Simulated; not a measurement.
# Sb4Br4Hg6, PBE: a self-consistent calculation at fixed positions

Program: an electronic-structure code (development build), plane waves with its own PAW datasets. The cell is a known structure type with other elements put in, then strained and with its atoms displaced. It was generated, and needn't be a real material.

## Input

Lengths are in Å, energies in eV and positions fractional. Keys for the starting density, mixing and convergence are left out.

```yaml
crystal:
  lattice:
    - [-4.555809, 4.483292, 4.643353]
    - [4.590814, -4.38009, 4.575156]
    - [4.699626, 4.523907, -4.540151]
  atoms:
    - { symbol: Sb, position: [0.570231, 0.579944, 0.577812] }
    - { symbol: Sb, position: [0.507883, 0.010004, 0.942943] }
    - { symbol: Sb, position: [0.9543, 0.477632, 0.974997] }
    - { symbol: Sb, position: [0.99861, 0.964081, 0.5245] }
    - { symbol: Br, position: [0.039428, 0.046782, 0.033894] }
    - { symbol: Br, position: [0.464856, 0.984542, 0.429481] }
    - { symbol: Br, position: [0.460366, 0.497954, 0.015317] }
    - { symbol: Br, position: [0.05157, 0.467534, 0.544149] }
    - { symbol: Hg, position: [0.234522, 0.540867, 0.274103] }
    - { symbol: Hg, position: [0.736338, 0.926379, 0.156105] }
    - { symbol: Hg, position: [0.287751, 0.233429, 0.555143] }
    - { symbol: Hg, position: [0.200306, 0.73183, 0.94105] }
    - { symbol: Hg, position: [0.554705, 0.298518, 0.244908] }
    - { symbol: Hg, position: [0.930001, 0.172228, 0.750175] }
kpoints:
  mp_grid: { grid: [3, 3, 3], shift: [0.5, 0.5, 0.5] }
magnetization:
  spin_polarized: false
scf:
  occupations: { method: fermi_dirac }
  lower_state_search: "off"
hamiltonian:
  pseudopotentials: { kind: paw }
  xc: pbe
basis:
  ecutwfc: 420
```

## Result

- Free energy: -119946.6380 eV per cell, -8567.6170 eV per atom (its zero depends on the PAW datasets)
- Energy extrapolated to zero smearing: -119946.4574 eV per cell
- Valence electrons: 208
- k-points at the start of the run: 14
- Spin: not polarised

Electrons near each atom are the smooth valence density's integral over a sphere (radii in Å: Sb 1.40, Br 1.40, Hg 1.40). The spheres may overlap, only waves up to 11 Å⁻¹ are summed, and the values aren't ionic charges.

| Atom | Electrons |
|---|---|
| Sb 1 | 13.02 |
| Sb 2 | 13.29 |
| Sb 3 | 13.53 |
| Sb 4 | 13.37 |
| Br 5 | 6.09 |
| Br 6 | 6.04 |
| Br 7 | 6.07 |
| Br 8 | 6.05 |
| Hg 9 | 18.77 |
| Hg 10 | 18.73 |
| Hg 11 | 18.69 |
| Hg 12 | 18.75 |
| Hg 13 | 18.64 |
| Hg 14 | 18.96 |

Long-wave Fourier components of the smooth valence density, as its integral over the cell times exp(-iG·r), in electrons:

| h k l | d, Å | Re | Im |
|---|---|---|---|
| 0 0 1 | 6.567 | 9.01 | -7.92 |
| 0 1 0 | 6.565 | 2.79 | -16.2 |
| 1 0 -1 | 6.519 | 1.07 | -17.6 |
| 1 0 0 | 6.514 | 1.39 | -16.7 |
| 0 1 -1 | 6.369 | -2.28 | 12.4 |
| 1 -1 0 | 6.365 | 0.28 | 23.4 |
| 1 -1 -1 | 4.643 | -48.6 | 5.02 |
| 1 1 -1 | 4.608 | -46.5 | 5.50 |
| 1 -1 1 | 4.501 | -52.5 | 9.35 |
| 0 1 1 | 3.831 | 9.46 | 30.8 |
| 1 1 0 | 3.811 | 9.99 | 26.9 |
| 1 0 -2 | 3.783 | -13.1 | -24.5 |
| 1 0 1 | 3.780 | 7.24 | 34.8 |
| 2 0 -1 | 3.752 | 18.7 | -26.5 |

This state isn't known to be the ground state.
